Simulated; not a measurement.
# Mo, B3LYP: a self-consistent calculation at fixed positions

Program: an electronic-structure code (development build), plane waves with its own PAW datasets. The system is an isolated atom, molecule or cluster in a periodic box.

## Input

Lengths are in Å, energies in eV and positions fractional. Keys for the starting density, mixing and convergence are left out.

```yaml
crystal:
  lattice:
    - [10.357036, 0.0, 0.0]
    - [0.0, 10.66206, 0.0]
    - [0.0, 0.0, 10.236034]
  atoms:
    - { symbol: Mo, position: [0.5, 0.5, 0.5], spin: 6.0 }
kpoints:
  mp_grid: { grid: [1, 1, 1], shift: [0, 0, 0] }
magnetization:
  spin_polarized: true
scf:
  occupations: { method: fermi_dirac }
hamiltonian:
  pseudopotentials: { kind: paw }
  xc: b3lyp
basis:
  ecutwfc: 420
```

## Result

- Free energy: -4962.0800 eV per cell, -4962.0800 eV per atom (its zero depends on the PAW datasets)
- Energy extrapolated to zero smearing: -4962.0800 eV per cell
- Valence electrons: 14
- k-points at the start of the run: 1
- Spin: collinear
- Total spin moment of the cell: about 6.0 μB

Electrons near each atom are the smooth valence density's integral over a sphere (radii in Å: Mo 1.40). The spheres may overlap, only waves up to 11 Å⁻¹ are summed, and the values aren't ionic charges. The spin moments are the program's own, from other spheres that don't overlap.

| Atom | Electrons | Spin moment, μB |
|---|---|---|
| Mo 1 | 12.24 | 6.00 |

Long-wave Fourier components of the smooth valence density, as its integral over the cell times exp(-iG·r), in electrons:

| h k l | d, Å | Re | Im |
|---|---|---|---|
| 0 1 0 | 10.662 | -13.2 | 0.00 |
| 1 0 0 | 10.357 | -13.2 | 0.00 |
| 0 0 1 | 10.236 | -13.2 | 0.00 |
| 1 1 0 | 7.429 | 12.5 | 0.00 |
| 1 -1 0 | 7.429 | 12.5 | 0.00 |
| 0 1 1 | 7.384 | 12.5 | 0.00 |
| 0 1 -1 | 7.384 | 12.5 | 0.00 |
| 1 0 1 | 7.280 | 12.4 | 0.00 |
| 1 0 -1 | 7.280 | 12.4 | 0.00 |
| 1 1 1 | 6.012 | -11.8 | 0.00 |
| 1 1 -1 | 6.012 | -11.8 | 0.00 |
| 1 -1 1 | 6.012 | -11.8 | 0.00 |
| 1 -1 -1 | 6.012 | -11.8 | 0.00 |
| 0 2 0 | 5.331 | 11.3 | 0.00 |

This state isn't known to be the ground state.
